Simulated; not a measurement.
# Hf6Si6As4, PBE: a self-consistent calculation at fixed positions

Program: an electronic-structure code (development build), plane waves with its own PAW datasets. The cell is a known structure type with other elements put in, then strained and with its atoms displaced. It was generated, and needn't be a real material.

## Input

Lengths are in Å, energies in eV and positions fractional. Keys for the starting density, mixing and convergence are left out.

```yaml
crystal:
  lattice:
    - [4.015808, 0.00021, -0.000101]
    - [2.007634, -5.170633, -0.000167]
    - [0.000343, -0.000308, -13.636948]
  atoms:
    - { symbol: Hf, position: [0.138068, 0.727044, 0.750043] }
    - { symbol: Hf, position: [0.872466, 0.300388, 0.258441] }
    - { symbol: Si, position: [0.825998, 0.356552, 0.755414] }
    - { symbol: Si, position: [0.172823, 0.665703, 0.253721] }
    - { symbol: Si, position: [0.137195, 0.772747, 0.96074] }
    - { symbol: Si, position: [0.883564, 0.245549, 0.459858] }
    - { symbol: Si, position: [0.900963, 0.201926, 0.033898] }
    - { symbol: Si, position: [0.124566, 0.750539, 0.538921] }
    - { symbol: As, position: [0.686984, 0.588964, 0.909884] }
    - { symbol: As, position: [0.314797, 0.417341, 0.428414] }
    - { symbol: As, position: [0.255894, 0.429672, 0.088182] }
    - { symbol: As, position: [0.710153, 0.573058, 0.57774] }
    - { symbol: Hf, position: [0.426951, 0.176824, 0.889535] }
    - { symbol: Hf, position: [0.590022, 0.857702, 0.371086] }
    - { symbol: Hf, position: [0.562476, 0.848717, 0.113812] }
    - { symbol: Hf, position: [0.434133, 0.140333, 0.611915] }
kpoints:
  mp_grid: { grid: [5, 4, 2], shift: [0.5, 0.0, 0.0] }
magnetization:
  spin_polarized: false
scf:
  occupations: { method: fermi_dirac }
  lower_state_search: "off"
hamiltonian:
  pseudopotentials: { kind: paw }
  xc: pbe
basis:
  ecutwfc: 420
```

## Result

- Free energy: -117566.5116 eV per cell, -7347.9070 eV per atom (its zero depends on the PAW datasets)
- Energy extrapolated to zero smearing: -117566.3844 eV per cell
- Valence electrons: 240
- k-points at the start of the run: 22
- Spin: not polarised

Electrons near each atom are the smooth valence density's integral over a sphere (radii in Å: Hf 1.40, Si 1.40, As 1.40). The spheres may overlap, only waves up to 11 Å⁻¹ are summed, and the values aren't ionic charges.

| Atom | Electrons |
|---|---|
| Hf 1 | 23.87 |
| Hf 2 | 23.89 |
| Si 3 | 3.52 |
| Si 4 | 3.56 |
| Si 5 | 3.86 |
| Si 6 | 4.00 |
| Si 7 | 3.69 |
| Si 8 | 3.90 |
| As 9 | 14.56 |
| As 10 | 14.69 |
| As 11 | 14.40 |
| As 12 | 14.60 |
| Hf 13 | 23.94 |
| Hf 14 | 23.90 |
| Hf 15 | 23.90 |
| Hf 16 | 23.87 |

Long-wave Fourier components of the smooth valence density, as its integral over the cell times exp(-iG·r), in electrons:

| h k l | d, Å | Re | Im |
|---|---|---|---|
| 0 0 1 | 13.637 | -0.76 | -1.60 |
| 0 0 2 | 6.819 | -4.06 | 2.79 |
| 0 1 0 | 5.171 | -6.06 | 0.14 |
| 0 1 1 | 4.835 | -5.38 | 2.24 |
| 0 1 -1 | 4.835 | 4.36 | 2.35 |
| 0 0 3 | 4.546 | 1.88 | 5.17 |
| 0 1 2 | 4.120 | 0.06 | -8.40 |
| 0 1 -2 | 4.120 | -8.08 | -3.24 |
| 1 0 0 | 3.744 | -49.4 | -0.12 |
| 1 1 0 | 3.743 | -49.2 | 0.53 |
| 1 0 1 | 3.610 | 28.3 | -5.71 |
| 1 0 -1 | 3.610 | -29.0 | -2.76 |
| 1 1 1 | 3.610 | -33.3 | 6.26 |
| 1 1 -1 | 3.610 | 32.2 | -8.76 |

This state isn't known to be the ground state.
